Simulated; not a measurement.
# Pb2F2Sb2, a composed functional: a self-consistent calculation at fixed positions

Program: an electronic-structure code (development build), plane waves with its own PAW datasets. The cell is a known structure type with other elements put in, at an estimated volume. It was generated, and needn't be a real material.

## Input

Lengths are in Å, energies in eV and positions fractional. Keys for the starting density, mixing and convergence are left out.

```yaml
crystal:
  lattice:
    - [4.160766, 0.0, 0.0]
    - [0.0, 4.160766, 0.0]
    - [0.0, 0.0, 7.326435]
  atoms:
    - { symbol: Pb, position: [0.0, 0.5, 0.2] }
    - { symbol: Pb, position: [0.5, 0.0, 0.8] }
    - { symbol: F, position: [0.0, 0.0, 0.0] }
    - { symbol: F, position: [0.5, 0.5, 0.0] }
    - { symbol: Sb, position: [0.0, 0.5, 0.65] }
    - { symbol: Sb, position: [0.5, 0.0, 0.35] }
kpoints:
  mp_grid: { grid: [4, 4, 3], shift: [0.5, 0.5, 0.0] }
magnetization:
  spin_polarized: false
scf:
  occupations: { method: fermi_dirac }
  lower_state_search: "off"
hamiltonian:
  pseudopotentials: { kind: paw }
  xc: { exchange: { slater: 0.77, b88: 0.23 }, correlation: lyp }
basis:
  ecutwfc: 420
```

## Result

- Free energy: -37418.4495 eV per cell, -6236.4082 eV per atom (its zero depends on the PAW datasets)
- Energy extrapolated to zero smearing: -37418.3904 eV per cell
- Valence electrons: 72
- k-points at the start of the run: 6
- Spin: not polarised

Electrons near each atom are the smooth valence density's integral over a sphere (radii in Å: Pb 1.40, F 0.96, Sb 1.40). The spheres may overlap, only waves up to 11 Å⁻¹ are summed, and the values aren't ionic charges.

| Atom | Electrons |
|---|---|
| Pb 1 | 11.94 |
| Pb 2 | 11.94 |
| F 3 | 6.64 |
| F 4 | 6.64 |
| Sb 5 | 13.00 |
| Sb 6 | 13.00 |

Long-wave Fourier components of the smooth valence density, as its integral over the cell times exp(-iG·r), in electrons:

| h k l | d, Å | Re | Im |
|---|---|---|---|
| 0 0 1 | 7.326 | 5.25 | 0.00 |
| 0 0 2 | 3.663 | -8.82 | 0.00 |
| 0 1 1 | 3.618 | 0.00 | 0.35 |
| 0 1 -1 | 3.618 | 0.00 | -0.35 |
| 1 0 1 | 3.618 | 0.00 | -0.35 |
| 1 0 -1 | 3.618 | 0.00 | 0.35 |
| 1 1 0 | 2.942 | -21.0 | 0.00 |
| 1 -1 0 | 2.942 | -21.0 | 0.00 |
| 0 1 2 | 2.749 | 0.00 | 23.5 |
| 0 1 -2 | 2.749 | 0.00 | -23.5 |
| 1 0 2 | 2.749 | 0.00 | -23.5 |
| 1 0 -2 | 2.749 | 0.00 | 23.5 |
| 1 1 1 | 2.730 | 15.8 | 0.00 |
| 1 1 -1 | 2.730 | 15.8 | 0.00 |

This state isn't known to be the ground state.
